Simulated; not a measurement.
# F10La3Re2, a composed functional: a self-consistent calculation at fixed positions

Program: an electronic-structure code (development build), plane waves with its own PAW datasets. The cell is a known structure type with other elements put in, then strained and with its atoms displaced. It was generated, and needn't be a real material.

## Input

Lengths are in Å, energies in eV and positions fractional. Keys for the starting density, mixing and convergence are left out.

```yaml
crystal:
  lattice:
    - [4.13299, 4.094218, 0.003707]
    - [4.120598, -4.081771, -0.002173]
    - [3.191505, 1.2e-05, -6.709077]
  atoms:
    - { symbol: F, position: [0.692092, 0.66968, 0.5247] }
    - { symbol: F, position: [0.332054, 0.329122, 0.471503] }
    - { symbol: F, position: [0.904465, 0.899726, 0.711269] }
    - { symbol: F, position: [0.101165, 0.103016, 0.279134] }
    - { symbol: La, position: [0.25722, 0.738388, 0.4934] }
    - { symbol: La, position: [0.761113, 0.261457, 0.492212] }
    - { symbol: F, position: [0.396535, 0.877639, 0.777509] }
    - { symbol: F, position: [0.12295, 0.598143, 0.211241] }
    - { symbol: F, position: [0.589434, 0.133512, 0.215373] }
    - { symbol: F, position: [0.877464, 0.4002, 0.792286] }
    - { symbol: La, position: [0.010447, 0.013031, 0.000124] }
    - { symbol: Re, position: [0.646229, 0.633747, 0.819892] }
    - { symbol: Re, position: [0.36603, 0.368226, 0.167598] }
    - { symbol: F, position: [0.640869, 0.638064, 0.091703] }
    - { symbol: F, position: [0.34992, 0.344657, 0.903107] }
kpoints:
  mp_grid: { grid: [3, 4, 3], shift: [0.0, 0.0, 0.0] }
magnetization:
  spin_polarized: false
scf:
  occupations: { method: fermi_dirac, width: 0.0311 }
  lower_state_search: "off"
hamiltonian:
  pseudopotentials: { kind: paw }
  xc:
    exchange: { pbe: { weight: 1.0, kappa: 0.489, mu: 0.1011 } }
    correlation: lda
basis:
  ecutwfc: 420
```

## Result

- Free energy: -48160.9524 eV per cell, -3210.7302 eV per atom (its zero depends on the PAW datasets)
- Energy extrapolated to zero smearing: -48160.9257 eV per cell
- Valence electrons: 133
- k-points at the start of the run: 19
- Spin: not polarised

Electrons near each atom are the smooth valence density's integral over a sphere (radii in Å: F 0.96, La 1.40, Re 1.40). The spheres may overlap, only waves up to 11 Å⁻¹ are summed, and the values aren't ionic charges.

| Atom | Electrons |
|---|---|
| F 1 | 6.74 |
| F 2 | 6.73 |
| F 3 | 6.79 |
| F 4 | 6.80 |
| La 5 | 8.23 |
| La 6 | 8.24 |
| F 7 | 6.73 |
| F 8 | 6.77 |
| F 9 | 6.79 |
| F 10 | 6.79 |
| La 11 | 8.17 |
| Re 12 | 14.34 |
| Re 13 | 14.43 |
| F 14 | 6.77 |
| F 15 | 6.75 |

Long-wave Fourier components of the smooth valence density, as its integral over the cell times exp(-iG·r), in electrons:

| h k l | d, Å | Re | Im |
|---|---|---|---|
| 0 0 1 | 6.710 | 4.56 | -0.31 |
| 1 0 0 | 5.518 | -12.1 | -0.41 |
| 0 1 0 | 5.499 | -15.3 | -1.43 |
| 1 0 1 | 5.134 | -24.3 | -0.52 |
| 0 1 1 | 5.126 | -23.7 | -1.45 |
| 1 -1 0 | 4.088 | 27.5 | -2.11 |
| 1 1 1 | 4.087 | 21.3 | -2.03 |
| 1 1 0 | 3.727 | 3.03 | -1.19 |
| 1 0 -1 | 3.722 | 14.7 | -1.93 |
| 0 1 -1 | 3.714 | 15.0 | -2.19 |
| 1 -1 -1 | 3.493 | 13.9 | -0.82 |
| 1 -1 1 | 3.489 | 15.2 | 0.24 |
| 1 0 2 | 3.381 | -1.12 | 0.91 |
| 0 1 2 | 3.381 | -0.64 | -0.96 |

This state isn't known to be the ground state.
